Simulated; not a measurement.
# Ge2Lu2Au2MgBr2, a composed functional: a self-consistent calculation at fixed positions

Program: an electronic-structure code (development build), plane waves with its own PAW datasets. The cell is a stack of two films. It was generated, and needn't be a real material.

## Input

Lengths are in Å, energies in eV and positions fractional. Keys for the starting density, mixing and convergence are left out.

```yaml
crystal:
  lattice:
    - [4.071088, -0.072833, -0.014945]
    - [-0.118968, 6.587124, -0.111537]
    - [-0.028479, -0.130124, 7.611805]
  atoms:
    - { symbol: Ge, position: [0.278391, 0.347433, 0.263636] }
    - { symbol: Ge, position: [0.737624, 0.851266, 0.467118] }
    - { symbol: Lu, position: [0.813763, 0.066209, 0.088555] }
    - { symbol: Lu, position: [0.776676, 0.569812, 0.078351] }
    - { symbol: Au, position: [0.302855, 0.77633, 0.265794] }
    - { symbol: Au, position: [0.809119, 0.276706, 0.460898] }
    - { symbol: Mg, position: [0.230703, 0.115247, 0.63585] }
    - { symbol: Br, position: [0.723873, 0.368261, 0.755206] }
    - { symbol: Br, position: [0.247721, 0.845525, 0.867234] }
kpoints:
  mp_grid: { grid: [5, 3, 3], shift: [0.0, 0.5, 0.0] }
magnetization:
  spin_polarized: false
scf:
  occupations: { method: cold, width: 0.0126 }
  lower_state_search: "off"
hamiltonian:
  pseudopotentials: { kind: paw }
  xc: { exchange: rpw86, correlation: lda }
basis:
  ecutwfc: 420
```

## Result

- Free energy: -72802.0543 eV per cell, -8089.1171 eV per atom (its zero depends on the PAW datasets)
- Energy extrapolated to zero smearing: -72802.0542 eV per cell
- Valence electrons: 140
- k-points at the start of the run: 23
- Spin: not polarised

Electrons near each atom are the smooth valence density's integral over a sphere (radii in Å: Ge 1.40, Lu 1.40, Au 1.40, Mg 1.40, Br 1.40). The spheres may overlap, only waves up to 11 Å⁻¹ are summed, and the values aren't ionic charges.

| Atom | Electrons |
|---|---|
| Ge 1 | 13.15 |
| Ge 2 | 13.00 |
| Lu 3 | 22.89 |
| Lu 4 | 22.99 |
| Au 5 | 18.09 |
| Au 6 | 18.20 |
| Mg 7 | 9.08 |
| Br 8 | 6.39 |
| Br 9 | 6.23 |

Long-wave Fourier components of the smooth valence density, as its integral over the cell times exp(-iG·r), in electrons:

| h k l | d, Å | Re | Im |
|---|---|---|---|
| 0 0 1 | 7.608 | 5.59 | -43.3 |
| 0 1 0 | 6.581 | 6.49 | -5.11 |
| 0 1 -1 | 5.064 | -15.4 | 6.17 |
| 0 1 1 | 4.895 | 1.28 | 17.6 |
| 1 0 0 | 4.069 | 9.08 | 29.8 |
| 0 0 2 | 3.804 | 11.6 | -21.7 |
| 1 0 -1 | 3.601 | 0.23 | 13.3 |
| 1 0 1 | 3.576 | 9.83 | 13.2 |
| 1 -1 0 | 3.518 | -3.37 | 6.95 |
| 1 1 0 | 3.406 | 11.0 | -12.5 |
| 0 1 -2 | 3.344 | 13.1 | 0.27 |
| 0 2 0 | 3.291 | -7.35 | -0.30 |
| 0 1 2 | 3.246 | 1.11 | -7.68 |
| 1 -1 1 | 3.207 | 20.4 | -5.26 |

This state isn't known to be the ground state.
